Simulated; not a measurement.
# Cr4S8Cd2, r2SCAN: a self-consistent calculation at fixed positions

Program: an electronic-structure code (development build), plane waves with its own PAW datasets. The cell is a slab in vacuum. It was generated, and needn't be a real material.

## Input

Lengths are in Å, energies in eV and positions fractional. Keys for the starting density, mixing and convergence are left out.

```yaml
crystal:
  lattice:
    - [7.312322, 0.0, 0.0]
    - [-3.795463, 6.53585, 0.0]
    - [0.0, 0.0, 22.05432914]
  atoms:
    - { symbol: Cr, position: [0.861989, 0.658935, 0.53541079] }
    - { symbol: Cr, position: [0.85661, 0.120288, 0.54407774] }
    - { symbol: Cr, position: [0.375766, 0.15017, 0.53298296] }
    - { symbol: Cr, position: [0.698281, 0.320992, 0.41064808] }
    - { symbol: S, position: [0.576135, 0.076084, 0.4744843] }
    - { symbol: S, position: [0.197219, 0.824752, 0.61458814] }
    - { symbol: S, position: [0.03044, 0.449862, 0.45756176] }
    - { symbol: S, position: [0.069107, 0.97153, 0.4903743] }
    - { symbol: S, position: [0.549381, 0.491871, 0.47808457] }
    - { symbol: S, position: [0.19919, 0.29301, 0.58981366] }
    - { symbol: S, position: [0.731748, 0.349858, 0.59914921] }
    - { symbol: S, position: [0.707375, 0.85658, 0.59819906] }
    - { symbol: Cd, position: [0.012754, 0.00275, 0.38541186] }
    - { symbol: Cd, position: [0.361235, 0.694198, 0.45273217] }
kpoints:
  mp_grid: { grid: [3, 3, 1], shift: [0.0, 0.0, 0.0] }
magnetization:
  spin_polarized: false
scf:
  occupations: { method: fermi_dirac, width: 0.025 }
  lower_state_search: "off"
hamiltonian:
  pseudopotentials: { kind: paw }
  xc: r2scan
efield:
  axis: 3
  dipole_correction: true
  amplitude: -0.117
basis:
  ecutwfc: 500
```

## Result

- Free energy: -37307.5904 eV per cell, -2664.8279 eV per atom (its zero depends on the PAW datasets)
- Energy extrapolated to zero smearing: -37307.5682 eV per cell
- Valence electrons: 144
- k-points at the start of the run: 5
- Spin: not polarised

Electrons near each atom are the smooth valence density's integral over a sphere (radii in Å: Cr 1.40, S 1.32, Cd 1.40). The spheres may overlap, only waves up to 11 Å⁻¹ are summed, and the values aren't ionic charges.

| Atom | Electrons |
|---|---|
| Cr 1 | 13.09 |
| Cr 2 | 13.37 |
| Cr 3 | 13.45 |
| Cr 4 | 13.23 |
| S 5 | 5.64 |
| S 6 | 4.93 |
| S 7 | 5.46 |
| S 8 | 5.57 |
| S 9 | 5.34 |
| S 10 | 5.13 |
| S 11 | 5.12 |
| S 12 | 5.21 |
| Cd 13 | 18.68 |
| Cd 14 | 18.85 |

Long-wave Fourier components of the smooth valence density, as its integral over the cell times exp(-iG·r), in electrons:

| h k l | d, Å | Re | Im |
|---|---|---|---|
| 0 0 1 | 22.054 | -128 | -6.08 |
| 0 0 2 | 11.027 | 88.3 | 9.00 |
| 0 0 3 | 7.351 | -40.8 | -7.12 |
| 0 1 0 | 6.536 | 16.9 | -6.72 |
| 1 -1 0 | 6.439 | 3.90 | -8.53 |
| 1 0 0 | 6.323 | 11.1 | 8.14 |
| 0 1 1 | 6.266 | -13.0 | 2.58 |
| 0 1 -1 | 6.266 | -12.7 | 8.49 |
| 1 -1 1 | 6.181 | 0.19 | 4.06 |
| 1 -1 -1 | 6.181 | -3.39 | 10.3 |
| 1 0 1 | 6.079 | -8.40 | -10.6 |
| 1 0 -1 | 6.079 | -5.52 | -3.19 |
| 0 1 2 | 5.622 | 1.41 | -0.47 |
| 0 1 -2 | 5.622 | 4.72 | -4.08 |

This state isn't known to be the ground state.
